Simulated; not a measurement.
# ScF2, B3LYP: a self-consistent calculation at fixed positions

Program: an electronic-structure code (development build), plane waves with its own PAW datasets. The system is an isolated atom, molecule or cluster in a periodic box.

## Input

Lengths are in Å, energies in eV and positions fractional. Keys for the starting density, mixing and convergence are left out.

```yaml
crystal:
  lattice:
    - [12.893133, 0.0, 0.0]
    - [0.0, 12.893133, 0.0]
    - [0.0, 0.0, 12.893133]
  atoms:
    - { symbol: Sc, position: [0.5, 0.5, 0.5] }
    - { symbol: F, position: [0.5, 0.5, 0.660079096] }
    - { symbol: F, position: [0.5, 0.5, 0.339920904] }
kpoints:
  mp_grid: { grid: [1, 1, 1], shift: [0, 0, 0] }
magnetization:
  spin_polarized: true
scf:
  occupations: { method: gaussian, width: 0.0212 }
hamiltonian:
  pseudopotentials: { kind: paw }
  xc: b3lyp
basis:
  ecutwfc: 420
```

## Result

- Free energy: -3764.7181 eV per cell, -1254.9060 eV per atom (its zero depends on the PAW datasets)
- Energy extrapolated to zero smearing: -3764.7181 eV per cell
- Valence electrons: 25
- k-points at the start of the run: 1
- Spin: collinear
- Total spin moment of the cell: about 1.0 μB

Electrons near each atom are the smooth valence density's integral over a sphere (radii in Å: Sc 1.40, F 0.96). The spheres may overlap, only waves up to 11 Å⁻¹ are summed, and the values aren't ionic charges. The spin moments are the program's own, from other spheres that don't overlap.

| Atom | Electrons | Spin moment, μB |
|---|---|---|
| Sc 1 | 9.45 | 0.50 |
| F 2 | 6.67 | -0.01 |
| F 3 | 6.67 | -0.01 |

Long-wave Fourier components of the smooth valence density, as its integral over the cell times exp(-iG·r), in electrons:

| h k l | d, Å | Re | Im |
|---|---|---|---|
| 0 0 1 | 12.893 | -17.5 | 0.00 |
| 0 1 0 | 12.893 | -24.4 | 0.00 |
| 1 0 0 | 12.893 | -24.4 | 0.00 |
| 0 1 1 | 9.117 | 17.1 | 0.00 |
| 0 1 -1 | 9.117 | 17.1 | 0.00 |
| 1 0 1 | 9.117 | 17.1 | 0.00 |
| 1 0 -1 | 9.117 | 17.1 | 0.00 |
| 1 1 0 | 9.117 | 23.8 | 0.00 |
| 1 -1 0 | 9.117 | 24.0 | 0.00 |
| 1 1 1 | 7.444 | -16.7 | 0.00 |
| 1 1 -1 | 7.444 | -16.7 | 0.00 |
| 1 -1 1 | 7.444 | -16.8 | 0.00 |
| 1 -1 -1 | 7.444 | -16.8 | 0.00 |
| 0 0 2 | 6.447 | 2.75 | 0.00 |

This state isn't known to be the ground state.
